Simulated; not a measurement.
# Fe4Cr4P4, a composed functional: a self-consistent calculation at fixed positions

Program: an electronic-structure code (development build), plane waves with its own PAW datasets. The cell is a slab in vacuum. It was generated, and needn't be a real material.

## Input

Lengths are in Å, energies in eV and positions fractional. Keys for the starting density, mixing and convergence are left out.

```yaml
crystal:
  lattice:
    - [7.017172, 0.0, 0.0]
    - [0.280142, 5.752637, 0.0]
    - [0.0, 0.0, 16.215816]
  atoms:
    - { symbol: Fe, position: [0.57521, 0.160532, 0.042496] }
    - { symbol: Fe, position: [0.080016, 0.372738, 0.157957] }
    - { symbol: Fe, position: [0.939864, 0.661568, 0.053946] }
    - { symbol: Fe, position: [0.44021, 0.848296, 0.151081] }
    - { symbol: Cr, position: [0.159203, 0.039893, 0.044474] }
    - { symbol: Cr, position: [0.691198, 0.464696, 0.146582] }
    - { symbol: Cr, position: [0.343668, 0.529968, 0.048108] }
    - { symbol: Cr, position: [0.819819, 0.97814, 0.146185] }
    - { symbol: P, position: [0.630303, 0.769302, 0.056686] }
    - { symbol: P, position: [0.134339, 0.734748, 0.163425] }
    - { symbol: P, position: [0.87659, 0.246335, 0.060244] }
    - { symbol: P, position: [0.380695, 0.235202, 0.158273] }
kpoints:
  mp_grid: { grid: [3, 3, 1], shift: [0.0, 0.5, 0.0] }
magnetization:
  spin_polarized: false
scf:
  occupations: { method: cold, width: 0.0249 }
  lower_state_search: "off"
hamiltonian:
  pseudopotentials: { kind: paw }
  xc: { exchange: { b88: 0.56, rpw86: 0.44 }, correlation: vwn5 }
basis:
  ecutwfc: 420
```

## Result

- Free energy: -34869.9517 eV per cell, -2905.8293 eV per atom (its zero depends on the PAW datasets)
- Energy extrapolated to zero smearing: -34869.9506 eV per cell
- Valence electrons: 140
- k-points at the start of the run: 5
- Spin: not polarised

Electrons near each atom are the smooth valence density's integral over a sphere (radii in Å: Fe 1.40, Cr 1.40, P 1.39). The spheres may overlap, only waves up to 11 Å⁻¹ are summed, and the values aren't ionic charges.

| Atom | Electrons |
|---|---|
| Fe 1 | 15.95 |
| Fe 2 | 16.10 |
| Fe 3 | 15.94 |
| Fe 4 | 16.16 |
| Cr 5 | 13.20 |
| Cr 6 | 13.50 |
| Cr 7 | 13.21 |
| Cr 8 | 13.61 |
| P 9 | 5.33 |
| P 10 | 4.91 |
| P 11 | 5.37 |
| P 12 | 4.85 |

Long-wave Fourier components of the smooth valence density, as its integral over the cell times exp(-iG·r), in electrons:

| h k l | d, Å | Re | Im |
|---|---|---|---|
| 0 0 1 | 16.216 | 105 | -76.9 |
| 0 0 2 | 8.108 | 31.5 | -98.9 |
| 1 0 0 | 7.009 | 0.25 | 1.75 |
| 1 0 1 | 6.434 | 2.33 | -0.31 |
| 1 0 -1 | 6.434 | -3.17 | 1.88 |
| 0 1 0 | 5.753 | -1.10 | -0.32 |
| 0 1 1 | 5.422 | 0.90 | 1.65 |
| 0 1 -1 | 5.422 | -0.61 | -2.58 |
| 0 0 3 | 5.405 | -21.3 | -64.2 |
| 1 0 2 | 5.302 | 2.95 | -3.42 |
| 1 0 -2 | 5.302 | -6.03 | -1.44 |
| 0 1 2 | 4.692 | 4.05 | 0.99 |
| 0 1 -2 | 4.692 | 0.97 | -3.14 |
| 1 1 0 | 4.557 | -7.53 | 3.58 |

This state isn't known to be the ground state.
